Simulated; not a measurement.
# TlRb2F6Bi, a composed functional: a self-consistent calculation at fixed positions

Program: an electronic-structure code (development build), plane waves with its own PAW datasets. The cell is a known structure type with other elements put in, at an estimated volume. It was generated, and needn't be a real material.

## Input

Lengths are in Å, energies in eV and positions fractional. Keys for the starting density, mixing and convergence are left out.

```yaml
crystal:
  lattice:
    - [0.0, 4.802859, 4.802859]
    - [4.802859, 0.0, 4.802859]
    - [4.802859, 4.802859, 0.0]
  atoms:
    - { symbol: Tl, position: [0.5, 0.5, 0.5] }
    - { symbol: Rb, position: [0.25, 0.25, 0.25] }
    - { symbol: Rb, position: [0.75, 0.75, 0.75] }
    - { symbol: F, position: [0.77, 0.23, 0.23] }
    - { symbol: F, position: [0.23, 0.77, 0.23] }
    - { symbol: F, position: [0.23, 0.77, 0.77] }
    - { symbol: F, position: [0.77, 0.23, 0.77] }
    - { symbol: F, position: [0.23, 0.23, 0.77] }
    - { symbol: F, position: [0.77, 0.77, 0.23] }
    - { symbol: Bi, position: [0.0, 0.0, 0.0] }
kpoints:
  mp_grid: { grid: [3, 3, 3], shift: [0.0, 0.0, 0.0] }
magnetization:
  spin_polarized: false
scf:
  occupations: { method: fermi_dirac }
  lower_state_search: "off"
hamiltonian:
  pseudopotentials: { kind: paw }
  xc: { exchange: r2scan, correlation: pbesol }
basis:
  ecutwfc: 500
```

## Result

- Free energy: -35343.7763 eV per cell, -3534.3776 eV per atom (its zero depends on the PAW datasets)
- Energy extrapolated to zero smearing: -35343.7763 eV per cell
- Valence electrons: 88
- k-points at the start of the run: 4
- Spin: not polarised

Electrons near each atom are the smooth valence density's integral over a sphere (radii in Å: Tl 1.40, Rb 1.40, F 0.96, Bi 1.40). The spheres may overlap, only waves up to 11 Å⁻¹ are summed, and the values aren't ionic charges.

| Atom | Electrons |
|---|---|
| Tl 1 | 11.18 |
| Rb 2 | 7.43 |
| Rb 3 | 7.43 |
| F 4 | 6.74 |
| F 5 | 6.74 |
| F 6 | 6.74 |
| F 7 | 6.74 |
| F 8 | 6.74 |
| F 9 | 6.74 |
| Bi 10 | 12.71 |

Long-wave Fourier components of the smooth valence density, as its integral over the cell times exp(-iG·r), in electrons:

| h k l | d, Å | Re | Im |
|---|---|---|---|
| 0 0 1 | 5.546 | 6.31 | 0.00 |
| 0 1 0 | 5.546 | 6.31 | 0.00 |
| 1 0 0 | 5.546 | 6.31 | 0.00 |
| 1 1 1 | 5.546 | 6.31 | 0.00 |
| 0 1 1 | 4.803 | 21.8 | 0.00 |
| 1 0 1 | 4.803 | 21.8 | 0.00 |
| 1 1 0 | 4.803 | 21.8 | 0.00 |
| 0 1 -1 | 3.396 | 15.2 | 0.00 |
| 1 0 -1 | 3.396 | 15.2 | 0.00 |
| 1 1 2 | 3.396 | 15.2 | 0.00 |
| 1 2 1 | 3.396 | 15.2 | 0.00 |
| 1 -1 0 | 3.396 | 15.2 | 0.00 |
| 2 1 1 | 3.396 | 15.2 | 0.00 |
| 0 1 2 | 2.896 | -0.43 | 0.00 |

This state isn't known to be the ground state.
